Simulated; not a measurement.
# N2Cl2O4H4, PBE: a self-consistent calculation at fixed positions

Program: an electronic-structure code (development build), plane waves with its own PAW datasets. The cell is a known structure type with other elements put in, then strained and with its atoms displaced. It was generated, and needn't be a real material.

## Input

Lengths are in Å, energies in eV and positions fractional. Keys for the starting density, mixing and convergence are left out.

```yaml
crystal:
  lattice:
    - [5.863976, 0.061613, -0.003256]
    - [0.036266, 3.388058, -0.00282]
    - [-1.941896, -0.025235, 5.880934]
  atoms:
    - { symbol: "N", position: [0.292921, 0.230238, 0.111804] }
    - { symbol: "N", position: [0.70413, 0.729688, 0.879923] }
    - { symbol: Cl, position: [0.224287, 0.746337, 0.436397] }
    - { symbol: Cl, position: [0.759092, 0.241158, 0.556941] }
    - { symbol: O, position: [0.1025, 0.746602, 0.907723] }
    - { symbol: O, position: [0.900149, 0.251525, 0.087694] }
    - { symbol: H, position: [0.120034, 0.746964, 0.766393] }
    - { symbol: H, position: [0.871155, 0.255532, 0.232456] }
    - { symbol: O, position: [0.555804, 0.743177, 0.162549] }
    - { symbol: O, position: [0.440213, 0.236941, 0.844118] }
    - { symbol: H, position: [0.665166, 0.747554, 0.304693] }
    - { symbol: H, position: [0.325523, 0.265143, 0.698215] }
kpoints:
  mp_grid: { grid: [3, 5, 3], shift: [0.5, 0.0, 0.5] }
magnetization:
  spin_polarized: false
scf:
  occupations: { method: fermi_dirac }
  lower_state_search: "off"
hamiltonian:
  pseudopotentials: { kind: paw }
  xc: pbe
basis:
  ecutwfc: 420
```

## Result

- Free energy: -5239.4279 eV per cell, -436.6190 eV per atom (its zero depends on the PAW datasets)
- Energy extrapolated to zero smearing: -5239.3753 eV per cell
- Valence electrons: 52
- k-points at the start of the run: 23
- Spin: not polarised

Electrons near each atom are the smooth valence density's integral over a sphere (radii in Å: N 1.02, Cl 1.28, O 0.95, H 0.66). The spheres may overlap, only waves up to 11 Å⁻¹ are summed, and the values aren't ionic charges.

| Atom | Electrons |
|---|---|
| N 1 | 3.91 |
| N 2 | 3.91 |
| Cl 3 | 6.05 |
| Cl 4 | 6.05 |
| O 5 | 5.60 |
| O 6 | 5.54 |
| H 7 | 1.21 |
| H 8 | 1.06 |
| O 9 | 5.61 |
| O 10 | 5.58 |
| H 11 | 1.21 |
| H 12 | 1.11 |

Long-wave Fourier components of the smooth valence density, as its integral over the cell times exp(-iG·r), in electrons:

| h k l | d, Å | Re | Im |
|---|---|---|---|
| 0 0 1 | 5.880 | 10.6 | -0.05 |
| 1 0 0 | 5.566 | -2.19 | -0.15 |
| 1 0 -1 | 4.879 | -0.14 | -0.40 |
| 1 0 1 | 3.527 | -0.14 | -0.33 |
| 0 1 0 | 3.388 | 0.06 | 0.07 |
| 1 0 -2 | 3.021 | 0.36 | -0.17 |
| 0 0 2 | 2.940 | 3.91 | 0.51 |
| 0 1 -1 | 2.937 | -1.22 | -0.27 |
| 0 1 1 | 2.933 | 1.02 | -0.24 |
| 1 1 0 | 2.919 | 2.64 | -0.36 |
| 2 0 -1 | 2.891 | 6.67 | 1.03 |
| 1 -1 0 | 2.869 | -3.00 | -0.73 |
| 1 1 -1 | 2.807 | 2.96 | -0.62 |
| 2 0 0 | 2.783 | -2.50 | -0.66 |

This state isn't known to be the ground state.
